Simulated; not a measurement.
# K4Ge2Mg2, r2SCAN: a self-consistent calculation at fixed positions

Program: an electronic-structure code (development build), plane waves with its own PAW datasets. The cell is a known structure type with other elements put in, at an estimated volume. It was generated, and needn't be a real material.

## Input

Lengths are in Å, energies in eV and positions fractional. Keys for the starting density, mixing and convergence are left out.

```yaml
crystal:
  lattice:
    - [0.0, 6.778589, 0.0]
    - [6.778589, 0.0, 0.0]
    - [3.389295, 3.389295, -5.973783]
  atoms:
    - { symbol: K, position: [0.6679, 0.125, 0.25] }
    - { symbol: K, position: [0.875, 0.9179, 0.75] }
    - { symbol: K, position: [0.0821, 0.625, 0.25] }
    - { symbol: K, position: [0.375, 0.3321, 0.75] }
    - { symbol: Ge, position: [0.0, 0.0, 0.0] }
    - { symbol: Ge, position: [0.75, 0.25, 0.5] }
    - { symbol: Mg, position: [0.25, 0.75, 0.5] }
    - { symbol: Mg, position: [0.5, 0.5, 0.0] }
kpoints:
  mp_grid: { grid: [3, 3, 3], shift: [0.0, 0.0, 0.0] }
magnetization:
  spin_polarized: false
scf:
  occupations: { method: fermi_dirac }
  lower_state_search: "off"
hamiltonian:
  pseudopotentials: { kind: paw }
  xc: r2scan
basis:
  ecutwfc: 500
```

## Result

- Free energy: -18617.4128 eV per cell, -2327.1766 eV per atom (its zero depends on the PAW datasets)
- Energy extrapolated to zero smearing: -18617.3063 eV per cell
- Valence electrons: 84
- k-points at the start of the run: 6
- Spin: not polarised

Electrons near each atom are the smooth valence density's integral over a sphere (radii in Å: K 1.40, Ge 1.40, Mg 1.40). The spheres may overlap, only waves up to 11 Å⁻¹ are summed, and the values aren't ionic charges.

| Atom | Electrons |
|---|---|
| K 1 | 8.02 |
| K 2 | 8.02 |
| K 3 | 8.02 |
| K 4 | 8.02 |
| Ge 5 | 12.80 |
| Ge 6 | 12.80 |
| Mg 7 | 8.80 |
| Mg 8 | 8.80 |

Long-wave Fourier components of the smooth valence density, as its integral over the cell times exp(-iG·r), in electrons:

| h k l | d, Å | Re | Im |
|---|---|---|---|
| 0 1 1 | 5.896 | 6.62 | 6.62 |
| 1 0 1 | 5.896 | 6.62 | -6.62 |
| 0 1 0 | 5.896 | 6.62 | -6.62 |
| 1 0 0 | 5.896 | 6.62 | 6.62 |
| 1 1 2 | 3.739 | 37.1 | -22.6 |
| 1 -1 1 | 3.739 | 37.1 | 22.6 |
| 1 -1 -1 | 3.739 | 37.1 | -22.6 |
| 1 1 0 | 3.739 | 37.1 | 22.6 |
| 0 1 2 | 3.434 | 0.84 | -0.84 |
| 1 0 2 | 3.434 | 0.84 | 0.84 |
| 0 1 -1 | 3.434 | 0.84 | 0.84 |
| 1 0 -1 | 3.434 | 0.84 | -0.84 |
| 0 2 1 | 3.389 | 14.7 | 0.00 |
| 2 0 1 | 3.389 | 14.7 | 0.00 |

This state isn't known to be the ground state.
